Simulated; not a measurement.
# Ti2Sb2, PBE0: a self-consistent calculation at fixed positions

Program: an electronic-structure code (development build), plane waves with its own PAW datasets. The cell is a crystal's, with a point defect. It was generated, and needn't be a real material.

## Input

Lengths are in Å, energies in eV and positions fractional. Keys for the starting density, mixing and convergence are left out.

```yaml
crystal:
  lattice:
    - [2.00176, 3.430417, -0.014313]
    - [-2.019771, 3.440815, 0.033633]
    - [-0.073422, 0.017081, 6.119579]
  atoms:
    - { symbol: Ti, position: [0.989956, 0.087004, 0.958855], spin: 1.0 }
    - { symbol: Sb, position: [0.915101, 0.044921, 0.532139] }
    - { symbol: Ti, position: [0.360579, 0.300099, 0.279808], spin: 1.0 }
    - { symbol: Sb, position: [0.718638, 0.699751, 0.736234] }
kpoints:
  mp_grid: { grid: [5, 5, 3], shift: [0, 0, 0] }
magnetization:
  spin_polarized: true
scf:
  occupations: { method: fermi_dirac }
hamiltonian:
  pseudopotentials: { kind: paw }
  xc: pbe0
basis:
  ecutwfc: 420
```

## Result

- Free energy: -17968.7390 eV per cell, -4492.1847 eV per atom (its zero depends on the PAW datasets)
- Energy extrapolated to zero smearing: -17968.7348 eV per cell
- Valence electrons: 54
- k-points at the start of the run: 38
- Spin: collinear
- Total spin moment of the cell: about 2.0 μB

Electrons near each atom are the smooth valence density's integral over a sphere (radii in Å: Ti 1.40, Sb 1.40). The spheres may overlap, only waves up to 11 Å⁻¹ are summed, and the values aren't ionic charges. The spin moments are the program's own, from other spheres that don't overlap.

| Atom | Electrons | Spin moment, μB |
|---|---|---|
| Ti 1 | 10.97 | 0.26 |
| Sb 2 | 13.85 | -0.01 |
| Ti 3 | 10.82 | 1.14 |
| Sb 4 | 13.73 | 0.00 |

Long-wave Fourier components of the smooth valence density, as its integral over the cell times exp(-iG·r), in electrons:

| h k l | d, Å | Re | Im |
|---|---|---|---|
| 0 0 1 | 6.118 | -5.58 | 7.89 |
| 0 1 0 | 3.478 | 10.8 | -5.25 |
| 1 0 0 | 3.462 | 9.40 | 9.13 |
| 1 1 0 | 3.436 | 3.78 | 0.72 |
| 0 0 2 | 3.059 | -1.05 | 1.35 |
| 0 1 1 | 3.054 | -15.7 | 2.21 |
| 1 0 -1 | 3.037 | 15.8 | -10.1 |
| 1 1 1 | 3.003 | 9.81 | -6.78 |
| 0 1 -1 | 2.994 | 11.8 | -3.39 |
| 1 0 1 | 2.991 | -14.5 | 2.58 |
| 1 1 -1 | 2.989 | -11.7 | -5.71 |
| 0 1 2 | 2.324 | 18.1 | -6.29 |
| 1 0 -2 | 2.313 | 11.1 | 1.61 |
| 1 1 2 | 2.291 | 18.6 | -1.88 |

This state isn't known to be the ground state.
